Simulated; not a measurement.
# Se2Th, a composed functional: a self-consistent calculation at fixed positions

Program: an electronic-structure code (development build), plane waves with its own PAW datasets. The cell is a crystal's, with a point defect. It was generated, and needn't be a real material.

## Input

Lengths are in Å, energies in eV and positions fractional. Keys for the starting density, mixing and convergence are left out.

```yaml
crystal:
  lattice:
    - [-2.968433, -0.047871, 2.994027]
    - [2.935153, 0.018161, 2.960748]
    - [0.066032, 6.039209, -0.029711]
  atoms:
    - { symbol: Se, position: [0.017421, 0.989075, 0.514546] }
    - { symbol: Se, position: [0.434816, 0.513317, 0.036672] }
    - { symbol: Th, position: [0.026344, 0.014279, 0.042451] }
kpoints:
  mp_grid: { grid: [3, 3, 2], shift: [0, 0, 0] }
magnetization:
  spin_polarized: false
scf:
  occupations: { method: fermi_dirac, width: 0.0324 }
hamiltonian:
  pseudopotentials: { kind: paw }
  xc:
    exchange: pbe
    correlation: pbe
    exx: [{ coeff: 0.266, omega: 0.555 }, { coeff: 0.081 }]
basis:
  ecutwfc: 420
```

## Result

The hybrid ran on the mesh above. Its free energy and density were then corrected to a 4×4×3 mesh, by adding the change that a PBE run showed between the two meshes.

- Free energy: -24179.4486 eV per cell, -8059.8162 eV per atom (its zero depends on the PAW datasets)
- Valence electrons: 44
- k-points at the start of the run: 10
- Spin: not polarised

Electrons near each atom are the smooth valence density's integral over a sphere (radii in Å: Se 1.40, Th 1.40). The spheres may overlap, only waves up to 11 Å⁻¹ are summed, and the values aren't ionic charges.

| Atom | Electrons |
|---|---|
| Se 1 | 14.93 |
| Se 2 | 15.27 |
| Th 3 | 8.47 |

Long-wave Fourier components of the smooth valence density, as the integral over the cell of the density times exp(-iG·r), in electrons:

| h k l | d, Å | Re | Im |
|---|---|---|---|
| 0 0 1 | 6.038 | 7.64 | -4.25 |
| 1 0 0 | 4.215 | 7.18 | -7.76 |
| 0 1 0 | 4.169 | 6.20 | 1.42 |
| 1 0 -1 | 3.494 | -16.6 | -6.48 |
| 0 1 1 | 3.445 | -18.6 | 2.20 |
| 1 0 1 | 3.420 | -18.8 | -1.94 |
| 0 1 -1 | 3.417 | -18.6 | -2.69 |
| 0 0 2 | 3.019 | 23.9 | -8.77 |
| 1 1 0 | 2.977 | 24.8 | 2.14 |
| 1 -1 0 | 2.951 | 23.8 | 2.97 |
| 1 1 -1 | 2.680 | 1.52 | 4.92 |
| 1 -1 -1 | 2.675 | 0.46 | 8.14 |
| 1 1 1 | 2.660 | 2.65 | 0.83 |
| 1 -1 1 | 2.629 | 2.74 | 4.27 |

This state isn't known to be the ground state.
